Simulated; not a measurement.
# Y2F2Bi2S4, r2SCAN: a self-consistent calculation at fixed positions

Program: an electronic-structure code (development build), plane waves with its own PAW datasets. The cell is a known structure type with other elements put in, at an estimated volume. It was generated, and needn't be a real material.

## Input

Lengths are in Å, energies in eV and positions fractional. Keys for the starting density, mixing and convergence are left out.

```yaml
crystal:
  lattice:
    - [4.007403, 0.0, 0.0]
    - [0.0, 4.007403, 0.0]
    - [0.0, 0.0, 13.571529]
  atoms:
    - { symbol: "Y", position: [0.25, 0.25, 0.1025] }
    - { symbol: "Y", position: [0.75, 0.75, 0.8975] }
    - { symbol: F, position: [0.75, 0.25, 0.0] }
    - { symbol: F, position: [0.25, 0.75, 0.0] }
    - { symbol: Bi, position: [0.25, 0.25, 0.6286] }
    - { symbol: Bi, position: [0.75, 0.75, 0.3714] }
    - { symbol: S, position: [0.25, 0.25, 0.379] }
    - { symbol: S, position: [0.75, 0.75, 0.621] }
    - { symbol: S, position: [0.25, 0.25, 0.811] }
    - { symbol: S, position: [0.75, 0.75, 0.189] }
kpoints:
  mp_grid: { grid: [5, 5, 2], shift: [0.5, 0.5, 0.0] }
magnetization:
  spin_polarized: false
scf:
  occupations: { method: methfessel_paxton, width: 0.1138 }
  lower_state_search: "off"
hamiltonian:
  pseudopotentials: { kind: paw }
  xc: r2scan
basis:
  ecutwfc: 500
```

## Result

- Free energy: -37795.9412 eV per cell, -3779.5941 eV per atom (its zero depends on the PAW datasets)
- Energy extrapolated to zero smearing: -37795.9395 eV per cell
- Valence electrons: 90
- k-points at the start of the run: 12
- Spin: not polarised

Electrons near each atom are the smooth valence density's integral over a sphere (radii in Å: Y 1.40, F 0.96, Bi 1.40, S 1.32). The spheres may overlap, only waves up to 11 Å⁻¹ are summed, and the values aren't ionic charges.

| Atom | Electrons |
|---|---|
| Y 1 | 8.65 |
| Y 2 | 8.65 |
| F 3 | 6.76 |
| F 4 | 6.76 |
| Bi 5 | 12.74 |
| Bi 6 | 12.74 |
| S 7 | 5.26 |
| S 8 | 5.26 |
| S 9 | 5.39 |
| S 10 | 5.39 |

Long-wave Fourier components of the smooth valence density, as its integral over the cell times exp(-iG·r), in electrons:

| h k l | d, Å | Re | Im |
|---|---|---|---|
| 0 0 1 | 13.572 | 6.46 | 0.00 |
| 0 0 2 | 6.786 | 10.2 | 0.00 |
| 0 0 3 | 4.524 | 21.4 | 0.00 |
| 0 1 1 | 3.843 | 8.04 | 0.00 |
| 0 1 -1 | 3.843 | -8.04 | 0.00 |
| 1 0 1 | 3.843 | 8.04 | 0.00 |
| 1 0 -1 | 3.843 | -8.04 | 0.00 |
| 0 1 2 | 3.451 | -18.2 | 0.00 |
| 0 1 -2 | 3.451 | 18.2 | 0.00 |
| 1 0 2 | 3.451 | -18.2 | 0.00 |
| 1 0 -2 | 3.451 | 18.2 | 0.00 |
| 0 0 4 | 3.393 | -22.4 | 0.00 |
| 0 1 3 | 3.000 | -5.45 | 0.00 |
| 0 1 -3 | 3.000 | 5.45 | 0.00 |

This state isn't known to be the ground state.
